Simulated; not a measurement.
# NbIr3, r2SCAN: a self-consistent calculation at fixed positions

Program: an electronic-structure code (development build), plane waves with its own PAW datasets. The cell is a known structure type with other elements put in, then strained and with its atoms displaced. It was generated, and needn't be a real material.

## Input

Lengths are in Å, energies in eV and positions fractional. Keys for the starting density, mixing and convergence are left out.

```yaml
crystal:
  lattice:
    - [3.785429, 0.087099, -0.036121]
    - [0.087099, 3.80842, 0.036896]
    - [-0.036121, 0.036896, 3.843921]
  atoms:
    - { symbol: Nb, position: [0.009743, 0.01797, 0.028977] }
    - { symbol: Ir, position: [0.000275, 0.485866, 0.471303] }
    - { symbol: Ir, position: [0.475908, 0.967433, 0.508385] }
    - { symbol: Ir, position: [0.484887, 0.493392, 0.010415] }
kpoints:
  mp_grid: { grid: [5, 5, 5], shift: [0.0, 0.5, 0.5] }
magnetization:
  spin_polarized: false
scf:
  occupations: { method: fermi_dirac }
  lower_state_search: "off"
hamiltonian:
  pseudopotentials: { kind: paw }
  xc: r2scan
basis:
  ecutwfc: 500
```

## Result

- Free energy: -40411.5549 eV per cell, -10102.8887 eV per atom (its zero depends on the PAW datasets)
- Energy extrapolated to zero smearing: -40411.5286 eV per cell
- Valence electrons: 64
- k-points at the start of the run: 63
- Spin: not polarised

Electrons near each atom are the smooth valence density's integral over a sphere (radii in Å: Nb 1.40, Ir 1.40). The spheres may overlap, only waves up to 11 Å⁻¹ are summed, and the values aren't ionic charges.

| Atom | Electrons |
|---|---|
| Nb 1 | 11.89 |
| Ir 2 | 16.54 |
| Ir 3 | 16.50 |
| Ir 4 | 16.51 |

Long-wave Fourier components of the smooth valence density, as the integral over the cell of the density times exp(-iG·r), in electrons:

| h k l | d, Å | Re | Im |
|---|---|---|---|
| 0 0 1 | 3.843 | -3.56 | -3.92 |
| 0 1 0 | 3.805 | -3.84 | -0.10 |
| 1 0 0 | 3.782 | -3.41 | -3.53 |
| 1 1 0 | 2.746 | -2.57 | -3.83 |
| 0 1 1 | 2.731 | -3.47 | -0.54 |
| 1 0 -1 | 2.722 | -2.94 | 2.77 |
| 0 1 -1 | 2.677 | -2.66 | -3.59 |
| 1 0 1 | 2.670 | -3.00 | -2.43 |
| 1 -1 0 | 2.623 | -2.86 | 1.98 |
| 1 1 1 | 2.235 | 24.2 | 2.78 |
| 1 1 -1 | 2.234 | 24.3 | 3.49 |
| 1 -1 -1 | 2.194 | 23.9 | 0.01 |
| 1 -1 1 | 2.139 | 23.2 | -0.72 |
| 0 0 2 | 1.921 | 18.5 | -0.57 |

This state isn't known to be the ground state.
